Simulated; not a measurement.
# Nb2P2S2, B3LYP: a self-consistent calculation at fixed positions

Program: an electronic-structure code (development build), plane waves with its own PAW datasets. The cell matches entry 4343765 of the Crystallography Open Database, at 0.997 times its volume per atom.

## Input

Lengths are in Å, energies in eV and positions fractional. Keys for the starting density, mixing and convergence are left out.

```yaml
crystal:
  lattice:
    - [0.0, 0.0, 4.719864]
    - [3.434263, 0.0, 0.0]
    - [1.717131, 5.933543, -2.359932]
  atoms:
    - { symbol: Nb, position: [0.6232, 0.8768, 0.2464], spin: 1.0 }
    - { symbol: Nb, position: [0.3768, 0.1232, 0.7536], spin: 1.0 }
    - { symbol: P, position: [0.235, 0.5, 0.0] }
    - { symbol: P, position: [0.765, 0.5, 0.0] }
    - { symbol: S, position: [0.212, 0.788, 0.424] }
    - { symbol: S, position: [0.788, 0.212, 0.576] }
kpoints:
  mp_grid: { grid: [3, 3, 2], shift: [0, 0, 0] }
magnetization:
  spin_polarized: true
scf:
  occupations: { method: fermi_dirac }
hamiltonian:
  pseudopotentials: { kind: paw }
  xc: b3lyp
basis:
  ecutwfc: 420
```

## Result

The hybrid ran on the mesh above. Its free energy and density were then corrected to a 4×6×3 mesh, by adding the change that a BLYP run showed between the two meshes.

- Free energy: -12465.5623 eV per cell, -2077.5937 eV per atom (its zero depends on the PAW datasets)
- Valence electrons: 48
- k-points at the start of the run: 10
- Spin: collinear
- Total spin moment of the cell: about 0.2 μB

Electrons near each atom are the smooth valence density's integral over a sphere (radii in Å: Nb 1.40, P 1.39, S 1.32). The spheres may overlap, only waves up to 11 Å⁻¹ are summed, and the values aren't ionic charges. The spin moments are the program's own, from other spheres that don't overlap.

| Atom | Electrons | Spin moment, μB |
|---|---|---|
| Nb 1 | 11.43 | 0.06 |
| Nb 2 | 11.43 | 0.06 |
| P 3 | 4.98 | 0.00 |
| P 4 | 4.98 | 0.00 |
| S 5 | 5.52 | 0.02 |
| S 6 | 5.52 | 0.02 |

Long-wave Fourier components of the smooth valence density, as its integral over the cell times exp(-iG·r), in electrons:

| h k l | d, Å | Re | Im |
|---|---|---|---|
| 0 0 1 | 5.934 | -0.46 | 0.00 |
| 1 0 0 | 4.386 | -10.9 | 0.00 |
| 1 0 -1 | 4.386 | -10.9 | 0.00 |
| 0 1 0 | 3.299 | 7.80 | 0.00 |
| 0 1 1 | 3.299 | 7.79 | 0.00 |
| 1 0 1 | 3.032 | 5.91 | 0.00 |
| 1 0 -2 | 3.032 | 5.91 | 0.00 |
| 0 0 2 | 2.967 | -6.70 | 0.00 |
| 1 1 0 | 2.777 | -7.98 | 0.00 |
| 1 -1 -1 | 2.777 | -7.98 | 0.00 |
| 0 1 2 | 2.593 | -12.6 | 0.00 |
| 0 1 -1 | 2.593 | -12.6 | 0.00 |
| 1 1 1 | 2.515 | -3.75 | 0.00 |
| 1 1 -1 | 2.515 | -3.75 | 0.00 |

This state isn't known to be the ground state.
